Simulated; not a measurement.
# Ni4As4Se4, a composed functional: a self-consistent calculation at fixed positions

Program: an electronic-structure code (development build), plane waves with its own PAW datasets. The cell is a known structure type with other elements put in, at an estimated volume. It was generated, and needn't be a real material.

## Input

Lengths are in Å, energies in eV and positions fractional. Keys for the starting density, mixing and convergence are left out.

```yaml
crystal:
  lattice:
    - [6.016698, 0.0, 0.0]
    - [0.0, 6.016698, 0.0]
    - [0.0, 0.0, 6.016698]
  atoms:
    - { symbol: Ni, position: [0.9939, 0.9939, 0.9939] }
    - { symbol: Ni, position: [0.5061, 0.0061, 0.4939] }
    - { symbol: Ni, position: [0.4939, 0.5061, 0.0061] }
    - { symbol: Ni, position: [0.0061, 0.4939, 0.5061] }
    - { symbol: As, position: [0.61403, 0.61403, 0.61403] }
    - { symbol: As, position: [0.88597, 0.38597, 0.11403] }
    - { symbol: As, position: [0.11403, 0.88597, 0.38597] }
    - { symbol: As, position: [0.38597, 0.11403, 0.88597] }
    - { symbol: Se, position: [0.3838, 0.3838, 0.3838] }
    - { symbol: Se, position: [0.1162, 0.6162, 0.8838] }
    - { symbol: Se, position: [0.8838, 0.1162, 0.6162] }
    - { symbol: Se, position: [0.6162, 0.8838, 0.1162] }
kpoints:
  mp_grid: { grid: [3, 3, 3], shift: [0.5, 0.5, 0.5] }
magnetization:
  spin_polarized: false
scf:
  occupations: { method: cold, width: 0.0963 }
  lower_state_search: "off"
hamiltonian:
  pseudopotentials: { kind: paw }
  xc: { exchange: r2scan, correlation: pbe }
basis:
  ecutwfc: 500
```

## Result

- Free energy: -64748.3180 eV per cell, -5395.6932 eV per atom (its zero depends on the PAW datasets)
- Energy extrapolated to zero smearing: -64748.3109 eV per cell
- Valence electrons: 196
- k-points at the start of the run: 4
- Spin: not polarised

Electrons near each atom are the smooth valence density's integral over a sphere (radii in Å: Ni 1.38, As 1.40, Se 1.40). The spheres may overlap, only waves up to 11 Å⁻¹ are summed, and the values aren't ionic charges.

| Atom | Electrons |
|---|---|
| Ni 1 | 17.66 |
| Ni 2 | 17.66 |
| Ni 3 | 17.66 |
| Ni 4 | 17.66 |
| As 5 | 14.02 |
| As 6 | 14.02 |
| As 7 | 14.02 |
| As 8 | 14.02 |
| Se 9 | 15.19 |
| Se 10 | 15.19 |
| Se 11 | 15.19 |
| Se 12 | 15.19 |

Long-wave Fourier components of the smooth valence density, as its integral over the cell times exp(-iG·r), in electrons:

| h k l | d, Å | Re | Im |
|---|---|---|---|
| 0 1 1 | 4.254 | 0.00 | 4.29 |
| 0 1 -1 | 4.254 | 0.00 | 4.29 |
| 1 0 1 | 4.254 | 0.00 | 4.29 |
| 1 0 -1 | 4.254 | 0.00 | -4.29 |
| 1 1 0 | 4.254 | 0.00 | 4.29 |
| 1 -1 0 | 4.254 | 0.00 | 4.29 |
| 1 1 1 | 3.474 | 19.7 | 1.65 |
| 1 1 -1 | 3.474 | 19.7 | -1.65 |
| 1 -1 1 | 3.474 | 19.7 | -1.65 |
| 1 -1 -1 | 3.474 | 19.7 | 1.65 |
| 0 0 2 | 3.008 | 64.6 | 0.00 |
| 0 2 0 | 3.008 | 64.6 | 0.00 |
| 2 0 0 | 3.008 | 64.6 | 0.00 |
| 0 1 2 | 2.691 | 0.00 | 1.67 |

This state isn't known to be the ground state.
